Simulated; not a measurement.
# NLu3In, PBE: a self-consistent calculation at fixed positions

Program: an electronic-structure code (development build), plane waves with its own PAW datasets. The cell is a known structure type with other elements put in, at an estimated volume. It was generated, and needn't be a real material.

## Input

Lengths are in Å, energies in eV and positions fractional. Keys for the starting density, mixing and convergence are left out.

```yaml
crystal:
  lattice:
    - [4.768337, 0.0, 0.0]
    - [0.0, 4.768337, 0.0]
    - [0.0, 0.0, 4.768337]
  atoms:
    - { symbol: "N", position: [0.5, 0.5, 0.5] }
    - { symbol: Lu, position: [0.5, 0.5, 0.0] }
    - { symbol: Lu, position: [0.0, 0.5, 0.5] }
    - { symbol: Lu, position: [0.5, 0.0, 0.5] }
    - { symbol: In, position: [0.0, 0.0, 0.0] }
kpoints:
  mp_grid: { grid: [4, 4, 4], shift: [0.0, 0.0, 0.0] }
magnetization:
  spin_polarized: false
scf:
  occupations: { method: fermi_dirac }
  lower_state_search: "off"
hamiltonian:
  pseudopotentials: { kind: paw }
  xc: pbe
basis:
  ecutwfc: 420
```

## Result

- Free energy: -50183.8984 eV per cell, -10036.7797 eV per atom (its zero depends on the PAW datasets)
- Energy extrapolated to zero smearing: -50183.8672 eV per cell
- Valence electrons: 93
- k-points at the start of the run: 10
- Spin: not polarised

Electrons near each atom are the smooth valence density's integral over a sphere (radii in Å: N 1.02, Lu 1.40, In 1.40). The spheres may overlap, only waves up to 11 Å⁻¹ are summed, and the values aren't ionic charges.

| Atom | Electrons |
|---|---|
| N 1 | 4.84 |
| Lu 2 | 22.93 |
| Lu 3 | 22.93 |
| Lu 4 | 22.93 |
| In 5 | 11.53 |

Long-wave Fourier components of the smooth valence density, as its integral over the cell times exp(-iG·r), in electrons:

| h k l | d, Å | Re | Im |
|---|---|---|---|
| 0 0 1 | 4.768 | -15.1 | 0.00 |
| 0 1 0 | 4.768 | -15.1 | 0.00 |
| 1 0 0 | 4.768 | -15.1 | 0.00 |
| 0 1 1 | 3.372 | -6.16 | 0.00 |
| 0 1 -1 | 3.372 | -6.16 | 0.00 |
| 1 0 1 | 3.372 | -6.16 | 0.00 |
| 1 0 -1 | 3.372 | -6.16 | 0.00 |
| 1 1 0 | 3.372 | -6.16 | 0.00 |
| 1 -1 0 | 3.372 | -6.16 | 0.00 |
| 1 1 1 | 2.753 | 52.5 | 0.00 |
| 1 1 -1 | 2.753 | 52.5 | 0.00 |
| 1 -1 1 | 2.753 | 52.5 | 0.00 |
| 1 -1 -1 | 2.753 | 52.5 | 0.00 |
| 0 0 2 | 2.384 | 52.8 | 0.00 |

This state isn't known to be the ground state.
